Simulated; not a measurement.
# MnGeIr, a composed functional: a self-consistent calculation at fixed positions

Program: an electronic-structure code (development build), plane waves with its own PAW datasets. The cell is a known structure type with other elements put in, then strained and with its atoms displaced. It was generated, and needn't be a real material.

## Input

Lengths are in Å, energies in eV and positions fractional. Keys for the starting density, mixing and convergence are left out.

```yaml
crystal:
  lattice:
    - [0.007892, 2.920697, 2.925021]
    - [2.916932, -0.001218, 2.934131]
    - [2.914241, 2.927116, 0.001472]
  atoms:
    - { symbol: Mn, position: [0.99659, 0.983941, 0.014357] }
    - { symbol: Ge, position: [0.255346, 0.246222, 0.240782] }
    - { symbol: Ir, position: [0.494876, 0.50451, 0.503223] }
kpoints:
  mp_grid: { grid: [5, 5, 5], shift: [0.0, 0.0, 0.5] }
magnetization:
  spin_polarized: false
scf:
  occupations: { method: fermi_dirac }
  lower_state_search: "off"
hamiltonian:
  pseudopotentials: { kind: paw }
  xc: { exchange: r2scan, correlation: pbe }
basis:
  ecutwfc: 500
```

## Result

- Free energy: -20150.6718 eV per cell, -6716.8906 eV per atom (its zero depends on the PAW datasets)
- Energy extrapolated to zero smearing: -20150.5668 eV per cell
- Valence electrons: 46
- k-points at the start of the run: 63
- Spin: not polarised

Electrons near each atom are the smooth valence density's integral over a sphere (radii in Å: Mn 1.40, Ge 1.40, Ir 1.40). The spheres may overlap, only waves up to 11 Å⁻¹ are summed, and the values aren't ionic charges.

| Atom | Electrons |
|---|---|
| Mn 1 | 14.47 |
| Ge 2 | 13.51 |
| Ir 3 | 16.05 |

Long-wave Fourier components of the smooth valence density, as its integral over the cell times exp(-iG·r), in electrons:

| h k l | d, Å | Re | Im |
|---|---|---|---|
| 0 1 0 | 3.379 | 0.21 | -8.83 |
| 1 1 1 | 3.377 | -0.47 | 10.8 |
| 0 0 1 | 3.374 | 0.59 | -11.0 |
| 1 0 0 | 3.365 | -0.31 | -10.4 |
| 1 1 0 | 2.929 | 10.3 | 1.39 |
| 1 0 1 | 2.925 | 10.3 | -0.82 |
| 0 1 1 | 2.912 | 10.3 | -1.15 |
| 0 1 -1 | 2.072 | 21.2 | 1.17 |
| 1 2 1 | 2.069 | 21.2 | 1.29 |
| 2 1 1 | 2.067 | 21.2 | 0.62 |
| 1 1 2 | 2.065 | 21.2 | 0.12 |
| 1 -1 0 | 2.062 | 21.1 | -0.68 |
| 1 0 -1 | 2.061 | 21.1 | 0.49 |
| 1 2 0 | 1.768 | 1.89 | 8.02 |

This state isn't known to be the ground state.
